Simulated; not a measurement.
# O2H, PBE0: a self-consistent calculation at fixed positions

Program: an electronic-structure code (development build), plane waves with its own PAW datasets. The system is an isolated atom, molecule or cluster in a periodic box.

## Input

Lengths are in Å, energies in eV and positions fractional. Keys for the starting density, mixing and convergence are left out.

```yaml
crystal:
  lattice:
    - [10.440747, 0.0, 0.0]
    - [0.0, 11.143163, 0.0]
    - [0.0, 0.0, 10.129283]
  atoms:
    - { symbol: O, position: [0.459476275, 0.570433904, 0.460892148], spin: 1.0 }
    - { symbol: O, position: [0.540523725, 0.496715671, 0.508892447], spin: 0.0 }
    - { symbol: H, position: [0.493263161, 0.429566096, 0.539107852], spin: 0.0 }
kpoints:
  mp_grid: { grid: [1, 1, 1], shift: [0, 0, 0] }
magnetization:
  spin_polarized: true
scf:
  occupations: { method: fermi_dirac }
hamiltonian:
  pseudopotentials: { kind: paw }
  xc: pbe0
basis:
  ecutwfc: 420
```

## Result

- Free energy: -1145.3569 eV per cell, -381.7856 eV per atom (its zero depends on the PAW datasets)
- Valence electrons: 13
- k-points at the start of the run: 1
- Spin: collinear
- Total spin moment of the cell: about 1.0 μB

Electrons near each atom are the smooth valence density's integral over a sphere (radii in Å: O 0.95, H 0.66). The spheres may overlap, only waves up to 11 Å⁻¹ are summed, and the values aren't ionic charges. The spin moments are the program's own, from other spheres that don't overlap.

| Atom | Electrons | Spin moment, μB |
|---|---|---|
| O 1 | 5.80 | 0.42 |
| O 2 | 6.11 | 0.11 |
| H 3 | 1.11 | 0.00 |

Long-wave Fourier components of the smooth valence density, as its integral over the cell times exp(-iG·r), in electrons:

| h k l | d, Å | Re | Im |
|---|---|---|---|
| 0 1 0 | 11.143 | -12.0 | 2.18 |
| 1 0 0 | 10.441 | -12.2 | -0.01 |
| 0 0 1 | 10.129 | -12.4 | -0.97 |
| 1 1 0 | 7.619 | 11.9 | -2.16 |
| 1 -1 0 | 7.619 | 10.6 | 1.90 |
| 0 1 1 | 7.495 | 12.1 | -1.23 |
| 0 1 -1 | 7.495 | 10.8 | -2.84 |
| 1 0 1 | 7.270 | 11.2 | 0.87 |
| 1 0 -1 | 7.270 | 12.0 | -0.93 |
| 1 1 1 | 6.089 | -11.6 | 1.16 |
| 1 1 -1 | 6.089 | -11.1 | 2.96 |
| 1 -1 1 | 6.089 | -9.07 | -2.34 |
| 1 -1 -1 | 6.089 | -11.1 | -1.13 |
| 0 2 0 | 5.572 | 9.42 | -3.57 |

This state isn't known to be the ground state.
